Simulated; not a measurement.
# O16K8Cu4, PBE: a self-consistent calculation at fixed positions

Program: an electronic-structure code (development build), plane waves with its own PAW datasets. The cell is a slab in vacuum. It was generated, and needn't be a real material.

## Input

Lengths are in Å, energies in eV and positions fractional. Keys for the starting density, mixing and convergence are left out.

```yaml
crystal:
  lattice:
    - [4.107095, 0.0, 0.0]
    - [-1.940166, -6.349819, 0.0]
    - [0.0, 0.0, 27.388538]
  atoms:
    - { symbol: O, position: [0.944112, 0.881442, 0.079974] }
    - { symbol: O, position: [0.789698, 0.689544, 0.226709] }
    - { symbol: O, position: [0.656328, 0.494695, 0.368298] }
    - { symbol: O, position: [0.474235, 0.276995, 0.512385] }
    - { symbol: O, position: [0.476088, 0.985424, 0.012865] }
    - { symbol: O, position: [0.363186, 0.784838, 0.154906] }
    - { symbol: O, position: [0.215167, 0.592212, 0.297338] }
    - { symbol: O, position: [0.083881, 0.381765, 0.441374] }
    - { symbol: K, position: [0.530112, 0.149298, 0.104358] }
    - { symbol: K, position: [0.42923, 0.939503, 0.242785] }
    - { symbol: K, position: [0.260595, 0.730439, 0.389779] }
    - { symbol: K, position: [0.122127, 0.514611, 0.53342] }
    - { symbol: K, position: [0.295037, 0.632265, 0.062616] }
    - { symbol: K, position: [0.169884, 0.422426, 0.208726] }
    - { symbol: K, position: [0.028653, 0.211366, 0.351718] }
    - { symbol: K, position: [0.85691, 0.016735, 0.490811] }
    - { symbol: Cu, position: [0.980528, 0.988595, 0.010452] }
    - { symbol: Cu, position: [0.861999, 0.778629, 0.152407] }
    - { symbol: Cu, position: [0.68791, 0.577642, 0.296264] }
    - { symbol: Cu, position: [0.573531, 0.376951, 0.441851] }
    - { symbol: O, position: [0.716891, 0.51672, 0.129906] }
    - { symbol: O, position: [0.589736, 0.316842, 0.277333] }
    - { symbol: O, position: [0.437988, 0.097234, 0.419546] }
    - { symbol: O, position: [0.299814, 0.884481, 0.562125] }
    - { symbol: O, position: [0.121503, 0.249475, 0.029603] }
    - { symbol: O, position: [0.965917, 0.059158, 0.177553] }
    - { symbol: O, position: [0.837974, 0.858614, 0.319195] }
    - { symbol: O, position: [0.686362, 0.64634, 0.461618] }
kpoints:
  mp_grid: { grid: [5, 3, 1], shift: [0.0, 0.0, 0.0] }
magnetization:
  spin_polarized: false
scf:
  occupations: { method: fermi_dirac, width: 0.0598 }
  lower_state_search: "off"
hamiltonian:
  pseudopotentials: { kind: paw }
  xc: pbe
basis:
  ecutwfc: 420
```

## Result

- Free energy: -47850.7495 eV per cell, -1708.9553 eV per atom (its zero depends on the PAW datasets)
- Energy extrapolated to zero smearing: -47850.4557 eV per cell
- Valence electrons: 244
- k-points at the start of the run: 8
- Spin: not polarised

Electrons near each atom are the smooth valence density's integral over a sphere (radii in Å: O 0.95, K 1.40, Cu 1.40). The spheres may overlap, only waves up to 11 Å⁻¹ are summed, and the values aren't ionic charges.

| Atom | Electrons |
|---|---|
| O 1 | 5.45 |
| O 2 | 5.43 |
| O 3 | 5.42 |
| O 4 | 5.36 |
| O 5 | 5.42 |
| O 6 | 5.44 |
| O 7 | 5.42 |
| O 8 | 5.44 |
| K 9 | 7.91 |
| K 10 | 7.94 |
| K 11 | 7.94 |
| K 12 | 7.90 |
| K 13 | 7.92 |
| K 14 | 7.92 |
| K 15 | 7.91 |
| K 16 | 7.91 |
| Cu 17 | 18.91 |
| Cu 18 | 19.29 |
| Cu 19 | 19.55 |
| Cu 20 | 19.33 |
| O 21 | 5.49 |
| O 22 | 5.50 |
| O 23 | 5.44 |
| O 24 | 5.22 |
| O 25 | 5.45 |
| O 26 | 5.42 |
| O 27 | 5.41 |
| O 28 | 5.46 |

Long-wave Fourier components of the smooth valence density, as its integral over the cell times exp(-iG·r), in electrons:

| h k l | d, Å | Re | Im |
|---|---|---|---|
| 0 0 1 | 27.389 | -14.6 | -130 |
| 0 0 2 | 13.694 | 29.0 | -6.17 |
| 0 0 3 | 9.130 | -9.10 | -31.1 |
| 0 0 4 | 6.847 | 23.7 | -6.04 |
| 0 1 0 | 6.350 | -6.80 | 19.0 |
| 0 1 1 | 6.186 | 66.8 | 41.1 |
| 0 1 -1 | 6.186 | 22.4 | 3.71 |
| 0 1 2 | 5.761 | 50.2 | -55.3 |
| 0 1 -2 | 5.761 | -0.09 | 1.53 |
| 0 0 5 | 5.478 | -0.74 | -11.3 |
| 0 1 3 | 5.213 | -4.49 | -7.79 |
| 0 1 -3 | 5.213 | 24.5 | 0.36 |
| 0 1 4 | 4.656 | 20.5 | -16.4 |
| 0 1 -4 | 4.656 | -2.51 | -13.2 |

This state isn't known to be the ground state.
